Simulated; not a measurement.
# Sb2Mn2Se6, a composed functional: a self-consistent calculation at fixed positions

Program: an electronic-structure code (development build), plane waves with its own PAW datasets. The cell is a known structure type with other elements put in, then strained and with its atoms displaced. It was generated, and needn't be a real material.

## Input

Lengths are in Å, energies in eV and positions fractional. Keys for the starting density, mixing and convergence are left out.

```yaml
crystal:
  lattice:
    - [6.373368, -0.0033, 0.010834]
    - [-3.189542, 5.585968, -0.030634]
    - [-3.176224, 1.832414, 6.675825]
  atoms:
    - { symbol: Sb, position: [0.561276, 0.452781, 0.672739] }
    - { symbol: Mn, position: [0.810716, 0.148922, 0.495621] }
    - { symbol: Mn, position: [0.160257, 0.82745, 0.49565] }
    - { symbol: Se, position: [0.569788, 0.056498, 0.730582] }
    - { symbol: Se, position: [0.931721, 0.754357, 0.750412] }
    - { symbol: Se, position: [0.229747, 0.426077, 0.729525] }
    - { symbol: Sb, position: [0.468904, 0.567057, 0.324931] }
    - { symbol: Se, position: [0.399935, 0.91322, 0.256322] }
    - { symbol: Se, position: [0.124937, 0.280134, 0.257969] }
    - { symbol: Se, position: [0.749223, 0.59294, 0.25452] }
kpoints:
  mp_grid: { grid: [4, 4, 3], shift: [0.0, 0.5, 0.0] }
magnetization:
  spin_polarized: false
scf:
  occupations: { method: fermi_dirac }
  lower_state_search: "off"
hamiltonian:
  pseudopotentials: { kind: paw }
  xc:
    exchange: { pbe: { weight: 1.0, kappa: 0.502, mu: 0.1063 } }
    correlation: { pbe: { weight: 1.0, beta: 0.0763 } }
basis:
  ecutwfc: 420
```

## Result

- Free energy: -52875.1311 eV per cell, -5287.5131 eV per atom (its zero depends on the PAW datasets)
- Energy extrapolated to zero smearing: -52874.9007 eV per cell
- Valence electrons: 156
- k-points at the start of the run: 24
- Spin: not polarised

Electrons near each atom are the smooth valence density's integral over a sphere (radii in Å: Sb 1.40, Mn 1.40, Se 1.40). The spheres may overlap, only waves up to 11 Å⁻¹ are summed, and the values aren't ionic charges.

| Atom | Electrons |
|---|---|
| Sb 1 | 13.92 |
| Mn 2 | 14.13 |
| Mn 3 | 14.28 |
| Se 4 | 15.04 |
| Se 5 | 15.18 |
| Se 6 | 15.19 |
| Sb 7 | 14.64 |
| Se 8 | 15.17 |
| Se 9 | 15.43 |
| Se 10 | 15.64 |

Long-wave Fourier components of the smooth valence density, as its integral over the cell times exp(-iG·r), in electrons:

| h k l | d, Å | Re | Im |
|---|---|---|---|
| 0 0 1 | 6.689 | -44.9 | -1.07 |
| 0 1 0 | 5.392 | -10.3 | 6.52 |
| 1 0 0 | 5.332 | -11.0 | -2.95 |
| 1 -1 -1 | 5.328 | -4.63 | 3.43 |
| 1 -1 0 | 4.864 | 4.29 | -0.23 |
| 0 1 1 | 4.861 | 2.28 | 2.45 |
| 1 0 -1 | 4.848 | 8.00 | -4.24 |
| 0 1 -1 | 3.749 | -8.28 | -2.38 |
| 1 0 1 | 3.714 | -7.18 | 2.73 |
| 1 -1 -2 | 3.704 | -12.9 | -1.74 |
| 0 0 2 | 3.345 | -57.4 | -1.95 |
| 1 -1 1 | 3.261 | 12.8 | -5.16 |
| 1 0 -2 | 3.251 | 16.2 | 2.31 |
| 0 1 2 | 3.245 | 15.2 | -2.36 |

This state isn't known to be the ground state.
